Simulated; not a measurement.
# Li4Cd2P4, r2SCAN: a self-consistent calculation at fixed positions

Program: an electronic-structure code (development build), plane waves with its own PAW datasets. The cell is a known structure type with other elements put in, at an estimated volume. It was generated, and needn't be a real material.

## Input

Lengths are in Å, energies in eV and positions fractional. Keys for the starting density, mixing and convergence are left out.

```yaml
crystal:
  lattice:
    - [3.788029, 0.0, 0.0]
    - [1.894014, -7.258002, 0.0]
    - [0.0, 0.0, -6.361018]
  atoms:
    - { symbol: Li, position: [0.2991, 0.4018, 0.42792] }
    - { symbol: Li, position: [0.7009, 0.5982, 0.92792] }
    - { symbol: Li, position: [0.46511, 0.06978, 0.76894] }
    - { symbol: Li, position: [0.53489, 0.93022, 0.26894] }
    - { symbol: Cd, position: [0.09901, 0.80198, 0.60833] }
    - { symbol: Cd, position: [0.90099, 0.19802, 0.10833] }
    - { symbol: P, position: [0.06242, 0.87516, 0.97878] }
    - { symbol: P, position: [0.93758, 0.12484, 0.47878] }
    - { symbol: P, position: [0.32034, 0.35932, 0.0047] }
    - { symbol: P, position: [0.67966, 0.64068, 0.5047] }
kpoints:
  mp_grid: { grid: [5, 3, 3], shift: [0.0, 0.0, 0.0] }
magnetization:
  spin_polarized: false
scf:
  occupations: { method: fermi_dirac }
  lower_state_search: "off"
hamiltonian:
  pseudopotentials: { kind: paw }
  xc: r2scan
basis:
  ecutwfc: 500
```

## Result

- Free energy: -20394.1458 eV per cell, -2039.4146 eV per atom (its zero depends on the PAW datasets)
- Energy extrapolated to zero smearing: -20394.0310 eV per cell
- Valence electrons: 72
- k-points at the start of the run: 16
- Spin: not polarised

Electrons near each atom are the smooth valence density's integral over a sphere (radii in Å: Li 1.40, Cd 1.40, P 1.39). The spheres may overlap, only waves up to 11 Å⁻¹ are summed, and the values aren't ionic charges.

| Atom | Electrons |
|---|---|
| Li 1 | 2.63 |
| Li 2 | 2.63 |
| Li 3 | 2.78 |
| Li 4 | 2.78 |
| Cd 5 | 19.24 |
| Cd 6 | 19.24 |
| P 7 | 4.46 |
| P 8 | 4.46 |
| P 9 | 4.63 |
| P 10 | 4.63 |

Long-wave Fourier components of the smooth valence density, as its integral over the cell times exp(-iG·r), in electrons:

| h k l | d, Å | Re | Im |
|---|---|---|---|
| 0 1 0 | 7.258 | 12.9 | 0.00 |
| 0 1 1 | 4.784 | -20.0 | -23.0 |
| 0 1 -1 | 4.784 | 20.0 | -23.0 |
| 1 0 0 | 3.665 | 21.7 | 0.00 |
| 1 1 0 | 3.665 | 21.7 | 0.00 |
| 0 2 0 | 3.629 | -20.9 | 0.00 |
| 0 0 2 | 3.180 | 12.3 | -22.6 |
| 1 0 1 | 3.176 | 9.52 | 10.5 |
| 1 0 -1 | 3.176 | -9.52 | 10.5 |
| 1 1 1 | 3.176 | -9.52 | -10.5 |
| 1 1 -1 | 3.176 | 9.52 | -10.5 |
| 0 2 1 | 3.152 | -6.61 | -8.79 |
| 0 2 -1 | 3.152 | 6.61 | -8.79 |
| 1 2 0 | 2.983 | -3.04 | 0.00 |

This state isn't known to be the ground state.
